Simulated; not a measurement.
# IrCe2In8, a composed functional: a self-consistent calculation at fixed positions

Program: an electronic-structure code (development build), plane waves with its own PAW datasets. The cell is a slab in vacuum. It was generated, and needn't be a real material.

## Input

Lengths are in Å, energies in eV and positions fractional. Keys for the starting density, mixing and convergence are left out.

```yaml
crystal:
  lattice:
    - [12.386434, 0.0, 0.0]
    - [-0.029171, -4.743787, 0.0]
    - [0.0, 0.0, 16.218615]
  atoms:
    - { symbol: Ir, position: [0.496183, 0.951609, 0.224536] }
    - { symbol: Ce, position: [0.797622, 0.936304, 0.230284] }
    - { symbol: Ce, position: [0.185881, 0.98354, 0.200979] }
    - { symbol: In, position: [0.990781, 0.946821, 0.083292] }
    - { symbol: In, position: [0.966865, 0.479148, 0.219948] }
    - { symbol: In, position: [0.642551, 0.511367, 0.210674] }
    - { symbol: In, position: [0.596237, 0.990387, 0.068982] }
    - { symbol: In, position: [0.36606, 0.555589, 0.240591] }
    - { symbol: In, position: [0.350793, 0.043987, 0.067515] }
    - { symbol: In, position: [0.819697, 0.577572, 0.056895] }
    - { symbol: In, position: [0.19087, 0.486906, 0.073412] }
kpoints:
  mp_grid: { grid: [2, 4, 1], shift: [0.5, 0.5, 0.0] }
magnetization:
  spin_polarized: false
scf:
  occupations: { method: methfessel_paxton, width: 0.0896 }
  lower_state_search: "off"
hamiltonian:
  pseudopotentials: { kind: paw }
  xc: { exchange: { b88: 0.49, pbe: 0.51 }, correlation: pbe }
basis:
  ecutwfc: 420
```

## Result

- Free energy: -69984.6616 eV per cell, -6362.2420 eV per atom (its zero depends on the PAW datasets)
- Energy extrapolated to zero smearing: -69984.6642 eV per cell
- Valence electrons: 145
- k-points at the start of the run: 4
- Spin: not polarised

Electrons near each atom are the smooth valence density's integral over a sphere (radii in Å: Ir 1.40, Ce 1.40, In 1.40). The spheres may overlap, only waves up to 11 Å⁻¹ are summed, and the values aren't ionic charges.

| Atom | Electrons |
|---|---|
| Ir 1 | 15.78 |
| Ce 2 | 9.37 |
| Ce 3 | 9.36 |
| In 4 | 11.45 |
| In 5 | 11.47 |
| In 6 | 11.52 |
| In 7 | 11.34 |
| In 8 | 11.53 |
| In 9 | 11.41 |
| In 10 | 11.38 |
| In 11 | 11.42 |

Long-wave Fourier components of the smooth valence density, as its integral over the cell times exp(-iG·r), in electrons:

| h k l | d, Å | Re | Im |
|---|---|---|---|
| 0 0 1 | 16.219 | 71.3 | -103 |
| 1 0 0 | 12.386 | -8.10 | 0.46 |
| 1 0 1 | 9.844 | 3.78 | 8.52 |
| 1 0 -1 | 9.844 | 1.74 | -11.3 |
| 0 0 2 | 8.109 | -29.1 | -70.5 |
| 1 0 2 | 6.785 | 11.4 | -5.36 |
| 1 0 -2 | 6.785 | 15.4 | -0.93 |
| 2 0 0 | 6.193 | 3.98 | 6.52 |
| 2 0 1 | 5.786 | 1.50 | -7.14 |
| 2 0 -1 | 5.786 | -7.91 | 7.57 |
| 0 0 3 | 5.406 | -18.9 | 2.35 |
| 1 0 3 | 4.955 | -4.01 | -15.2 |
| 1 0 -3 | 4.955 | 7.52 | 14.9 |
| 2 0 2 | 4.922 | -15.3 | -3.35 |

This state isn't known to be the ground state.
